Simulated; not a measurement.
# Gd4Mo2W4C2, r2SCAN: a self-consistent calculation at fixed positions

Program: an electronic-structure code (development build), plane waves with its own PAW datasets. The cell is a known structure type with other elements put in, at an estimated volume. It was generated, and needn't be a real material.

## Input

Lengths are in Å, energies in eV and positions fractional. Keys for the starting density, mixing and convergence are left out.

```yaml
crystal:
  lattice:
    - [7.126969, 0.0, 0.0]
    - [0.0, 7.126969, 0.0]
    - [0.0, 0.0, 4.281582]
  atoms:
    - { symbol: Gd, position: [0.17667, 0.67667, 0.5] }
    - { symbol: Gd, position: [0.32333, 0.17667, 0.5] }
    - { symbol: Gd, position: [0.82333, 0.32333, 0.5] }
    - { symbol: Gd, position: [0.67667, 0.82333, 0.5] }
    - { symbol: Mo, position: [0.0, 0.0, 0.0] }
    - { symbol: Mo, position: [0.5, 0.5, 0.0] }
    - { symbol: W, position: [0.37504, 0.87504, 0.0] }
    - { symbol: W, position: [0.12496, 0.37504, 0.0] }
    - { symbol: W, position: [0.62496, 0.12496, 0.0] }
    - { symbol: W, position: [0.87504, 0.62496, 0.0] }
    - { symbol: C, position: [0.0, 0.0, 0.5] }
    - { symbol: C, position: [0.5, 0.5, 0.5] }
kpoints:
  mp_grid: { grid: [3, 3, 4], shift: [0.0, 0.0, 0.0] }
magnetization:
  spin_polarized: false
scf:
  occupations: { method: fermi_dirac }
  lower_state_search: standard
hamiltonian:
  pseudopotentials: { kind: paw }
  xc: r2scan
basis:
  ecutwfc: 500
```

## Result

- Free energy: -89372.6986 eV per cell, -7447.7249 eV per atom (its zero depends on the PAW datasets)
- Energy extrapolated to zero smearing: -89372.3570 eV per cell
- Valence electrons: 164
- k-points at the start of the run: 19 (the crystal's symmetry wasn't imposed)
- Spin: not polarised

Electrons near each atom are the smooth valence density's integral over a sphere (radii in Å: Gd 1.40, Mo 1.40, W 1.40, C 1.06). The spheres may overlap, only waves up to 11 Å⁻¹ are summed, and the values aren't ionic charges.

| Atom | Electrons |
|---|---|
| Gd 1 | 16.04 |
| Gd 2 | 16.04 |
| Gd 3 | 16.04 |
| Gd 4 | 16.04 |
| Mo 5 | 12.80 |
| Mo 6 | 12.80 |
| W 7 | 12.55 |
| W 8 | 12.55 |
| W 9 | 12.55 |
| W 10 | 12.55 |
| C 11 | 3.68 |
| C 12 | 3.68 |

Long-wave Fourier components of the smooth valence density, as its integral over the cell times exp(-iG·r), in electrons:

| h k l | d, Å | Re | Im |
|---|---|---|---|
| 1 1 0 | 5.040 | -4.50 | 0.00 |
| 1 -1 0 | 5.040 | -4.50 | 0.00 |
| 0 0 1 | 4.282 | 0.70 | 0.00 |
| 0 2 0 | 3.563 | -5.18 | 0.00 |
| 2 0 0 | 3.563 | -5.18 | 0.00 |
| 1 1 1 | 3.263 | 4.30 | 0.00 |
| 1 1 -1 | 3.263 | 4.29 | 0.00 |
| 1 -1 1 | 3.263 | 4.30 | 0.00 |
| 1 -1 -1 | 3.263 | 4.29 | 0.00 |
| 1 2 0 | 3.187 | -9.41 | 0.00 |
| 1 -2 0 | 3.187 | 9.41 | 0.00 |
| 2 1 0 | 3.187 | 9.41 | 0.00 |
| 2 -1 0 | 3.187 | -9.41 | 0.00 |
| 0 2 1 | 2.739 | 33.2 | 0.00 |

This state isn't known to be the ground state.
